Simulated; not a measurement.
# Se6Mn2Sn2, a composed functional: a self-consistent calculation at fixed positions

Program: an electronic-structure code (development build), plane waves with its own PAW datasets. The cell is a slab in vacuum. It was generated, and needn't be a real material.

## Input

Lengths are in Å, energies in eV and positions fractional. Keys for the starting density, mixing and convergence are left out.

```yaml
crystal:
  lattice:
    - [9.933155, 0.0, 0.0]
    - [-0.719996, 6.633546, 0.0]
    - [0.0, 0.0, 19.86431896]
  atoms:
    - { symbol: Se, position: [0.65903, 0.245883, 0.51225301] }
    - { symbol: Se, position: [0.252172, 0.865807, 0.45039411] }
    - { symbol: Mn, position: [0.852858, 0.123161, 0.56686033] }
    - { symbol: Mn, position: [0.458016, 0.05833, 0.48252408] }
    - { symbol: Sn, position: [0.612919, 0.596012, 0.57209709] }
    - { symbol: Sn, position: [0.098601, 0.634967, 0.54440306] }
    - { symbol: Se, position: [0.855377, 0.786963, 0.50439511] }
    - { symbol: Se, position: [0.366109, 0.413995, 0.52465206] }
    - { symbol: Se, position: [0.987559, 0.349335, 0.46918025] }
    - { symbol: Se, position: [0.538482, 0.699876, 0.42790292] }
kpoints:
  mp_grid: { grid: [2, 3, 1], shift: [0.0, 0.5, 0.0] }
magnetization:
  spin_polarized: false
scf:
  occupations: { method: methfessel_paxton, width: 0.043 }
  lower_state_search: "off"
hamiltonian:
  pseudopotentials: { kind: paw }
  xc: { exchange: { b88: 0.84, rpw86: 0.16 }, correlation: pbe }
efield:
  axis: 3
  dipole_correction: true
basis:
  ecutwfc: 420
```

## Result

- Free energy: -52811.6731 eV per cell, -5281.1673 eV per atom (its zero depends on the PAW datasets)
- Energy extrapolated to zero smearing: -52811.6714 eV per cell
- Valence electrons: 154
- k-points at the start of the run: 4
- Spin: not polarised

Electrons near each atom are the smooth valence density's integral over a sphere (radii in Å: Se 1.40, Mn 1.40, Sn 1.40). The spheres may overlap, only waves up to 11 Å⁻¹ are summed, and the values aren't ionic charges.

| Atom | Electrons |
|---|---|
| Se 1 | 15.06 |
| Se 2 | 14.84 |
| Mn 3 | 14.05 |
| Mn 4 | 14.19 |
| Sn 5 | 12.06 |
| Sn 6 | 12.13 |
| Se 7 | 14.82 |
| Se 8 | 14.78 |
| Se 9 | 14.83 |
| Se 10 | 14.65 |

Long-wave Fourier components of the smooth valence density, as its integral over the cell times exp(-iG·r), in electrons:

| h k l | d, Å | Re | Im |
|---|---|---|---|
| 0 0 1 | 19.864 | -146 | 3.37 |
| 0 0 2 | 9.932 | 124 | -5.76 |
| 1 0 0 | 9.875 | -13.4 | 11.6 |
| 1 0 1 | 8.843 | 3.01 | -5.29 |
| 1 0 -1 | 8.843 | 21.0 | -15.6 |
| 1 0 2 | 7.003 | 7.78 | -1.58 |
| 1 0 -2 | 7.003 | -24.2 | 16.5 |
| 0 1 0 | 6.633 | -7.65 | 6.63 |
| 0 0 3 | 6.621 | -93.8 | 6.63 |
| 0 1 1 | 6.292 | 13.5 | -9.84 |
| 0 1 -1 | 6.292 | 0.07 | 0.42 |
| 1 -1 0 | 5.804 | -10.3 | 5.94 |
| 1 -1 1 | 5.571 | 10.6 | 1.57 |
| 1 -1 -1 | 5.571 | 11.2 | -9.75 |

This state isn't known to be the ground state.
